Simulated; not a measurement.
# La3Mg3Tl2, a composed functional: a self-consistent calculation at fixed positions

Program: an electronic-structure code (development build), plane waves with its own PAW datasets. The cell is a crystal's, with a point defect. It was generated, and needn't be a real material.

## Input

Lengths are in Å, energies in eV and positions fractional. Keys for the starting density, mixing and convergence are left out.

```yaml
crystal:
  lattice:
    - [7.647475, 0.076105, -0.122809]
    - [-3.757828, 6.735727, -0.014329]
    - [-0.075109, -0.053484, 4.884778]
  atoms:
    - { symbol: La, position: [0.429383, 0.005615, 0.990317] }
    - { symbol: La, position: [0.569064, 0.560536, 0.989823] }
    - { symbol: La, position: [0.000898, 0.420962, 0.997001] }
    - { symbol: Mg, position: [0.746949, 0.005423, 0.505145] }
    - { symbol: Mg, position: [0.231152, 0.24717, 0.503968] }
    - { symbol: Mg, position: [0.005157, 0.75367, 0.501872] }
    - { symbol: Tl, position: [0.990437, 0.982504, 0.015403] }
    - { symbol: Tl, position: [0.337559, 0.660712, 0.484515] }
kpoints:
  mp_grid: { grid: [3, 3, 4], shift: [0.0, 0.5, 0.5] }
magnetization:
  spin_polarized: false
scf:
  occupations: { method: fermi_dirac }
  lower_state_search: "off"
hamiltonian:
  pseudopotentials: { kind: paw }
  xc: { exchange: r2scan, correlation: pbesol }
basis:
  ecutwfc: 500
```

## Result

- Free energy: -47556.7922 eV per cell, -5944.5990 eV per atom (its zero depends on the PAW datasets)
- Energy extrapolated to zero smearing: -47556.6793 eV per cell
- Valence electrons: 89
- k-points at the start of the run: 18
- Spin: not polarised

Electrons near each atom are the smooth valence density's integral over a sphere (radii in Å: La 1.40, Mg 1.40, Tl 1.40). The spheres may overlap, only waves up to 11 Å⁻¹ are summed, and the values aren't ionic charges.

| Atom | Electrons |
|---|---|
| La 1 | 8.14 |
| La 2 | 8.15 |
| La 3 | 8.15 |
| Mg 4 | 8.84 |
| Mg 5 | 8.86 |
| Mg 6 | 8.85 |
| Tl 7 | 11.42 |
| Tl 8 | 11.50 |

Long-wave Fourier components of the smooth valence density, as its integral over the cell times exp(-iG·r), in electrons:

| h k l | d, Å | Re | Im |
|---|---|---|---|
| 0 1 0 | 6.772 | 7.66 | 9.34 |
| 1 0 0 | 6.712 | 8.32 | -9.36 |
| 1 -1 0 | 6.603 | 8.10 | 10.2 |
| 0 0 1 | 4.882 | -4.32 | -0.34 |
| 1 0 -1 | 4.022 | 0.96 | 9.09 |
| 0 1 -1 | 4.002 | -0.18 | -6.84 |
| 1 -1 -1 | 3.957 | 0.39 | -8.94 |
| 1 1 0 | 3.920 | 4.06 | 7.12 |
| 0 1 1 | 3.920 | 1.58 | -7.12 |
| 1 -1 1 | 3.895 | 1.72 | -9.46 |
| 1 0 1 | 3.878 | -0.55 | 7.13 |
| 1 -2 0 | 3.855 | 1.12 | 3.90 |
| 2 -1 0 | 3.822 | 4.62 | -6.98 |
| 0 2 0 | 3.386 | 7.37 | -5.48 |

This state isn't known to be the ground state.
